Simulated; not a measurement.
# B4Ir4Eu2, r2SCAN: a self-consistent calculation at fixed positions

Program: an electronic-structure code (development build), plane waves with its own PAW datasets. The cell is strained, with displaced atoms. It was generated, and needn't be a real material.

## Input

Lengths are in Å, energies in eV and positions fractional. Keys for the starting density, mixing and convergence are left out.

```yaml
crystal:
  lattice:
    - [0.002515, 4.761943, 3.039557]
    - [-0.028449, -4.755802, 3.030016]
    - [5.427136, 0.014614, -3.057797]
  atoms:
    - { symbol: B, position: [0.6827, 0.78983, 0.214638] }
    - { symbol: B, position: [0.052429, 0.478059, 0.273468] }
    - { symbol: B, position: [0.271964, 0.210148, 0.747411] }
    - { symbol: B, position: [0.946497, 0.553151, 0.752962] }
    - { symbol: Ir, position: [0.740363, 0.507032, 0.969588] }
    - { symbol: Ir, position: [0.000976, 0.74274, 0.5093] }
    - { symbol: Ir, position: [0.244974, 0.51026, 0.004924] }
    - { symbol: Ir, position: [0.982188, 0.212445, 0.489833] }
    - { symbol: Eu, position: [0.358618, 0.120528, 0.232773] }
    - { symbol: Eu, position: [0.624598, 0.832351, 0.731831] }
kpoints:
  mp_grid: { grid: [4, 4, 4], shift: [0.0, 0.0, 0.5] }
magnetization:
  spin_polarized: false
scf:
  occupations: { method: methfessel_paxton, width: 0.0155 }
hamiltonian:
  pseudopotentials: { kind: paw }
  xc: r2scan
basis:
  ecutwfc: 500
```

## Result

- Free energy: -65973.5234 eV per cell, -6597.3523 eV per atom (its zero depends on the PAW datasets)
- Energy extrapolated to zero smearing: -65973.5234 eV per cell
- Valence electrons: 114
- k-points at the start of the run: 32
- Spin: not polarised

Electrons near each atom are the smooth valence density's integral over a sphere (radii in Å: B 1.15, Ir 1.40, Eu 1.40). The spheres may overlap, only waves up to 11 Å⁻¹ are summed, and the values aren't ionic charges.

| Atom | Electrons |
|---|---|
| B 1 | 3.15 |
| B 2 | 3.02 |
| B 3 | 3.24 |
| B 4 | 3.22 |
| Ir 5 | 16.41 |
| Ir 6 | 16.41 |
| Ir 7 | 16.43 |
| Ir 8 | 16.41 |
| Eu 9 | 14.67 |
| Eu 10 | 14.72 |

Long-wave Fourier components of the smooth valence density, as its integral over the cell times exp(-iG·r), in electrons:

| h k l | d, Å | Re | Im |
|---|---|---|---|
| 0 0 1 | 5.414 | -0.14 | 2.29 |
| 1 -1 0 | 4.759 | 5.60 | -0.34 |
| 0 1 -1 | 4.642 | -9.97 | 4.73 |
| 1 0 -1 | 4.637 | -8.26 | -2.55 |
| 1 0 0 | 4.624 | 12.0 | 0.34 |
| 0 1 0 | 4.604 | -11.7 | 4.61 |
| 1 -1 1 | 3.586 | -14.3 | 0.65 |
| 1 -1 -1 | 3.563 | 13.3 | -4.63 |
| 1 1 -1 | 3.035 | -5.20 | -0.31 |
| 0 1 -2 | 2.963 | -29.8 | 5.42 |
| 1 0 -2 | 2.955 | 33.8 | -2.15 |
| 1 0 1 | 2.945 | -34.3 | -2.95 |
| 0 1 1 | 2.934 | -34.6 | -4.34 |
| 1 -2 1 | 2.726 | 4.22 | -4.11 |

This state isn't known to be the ground state.
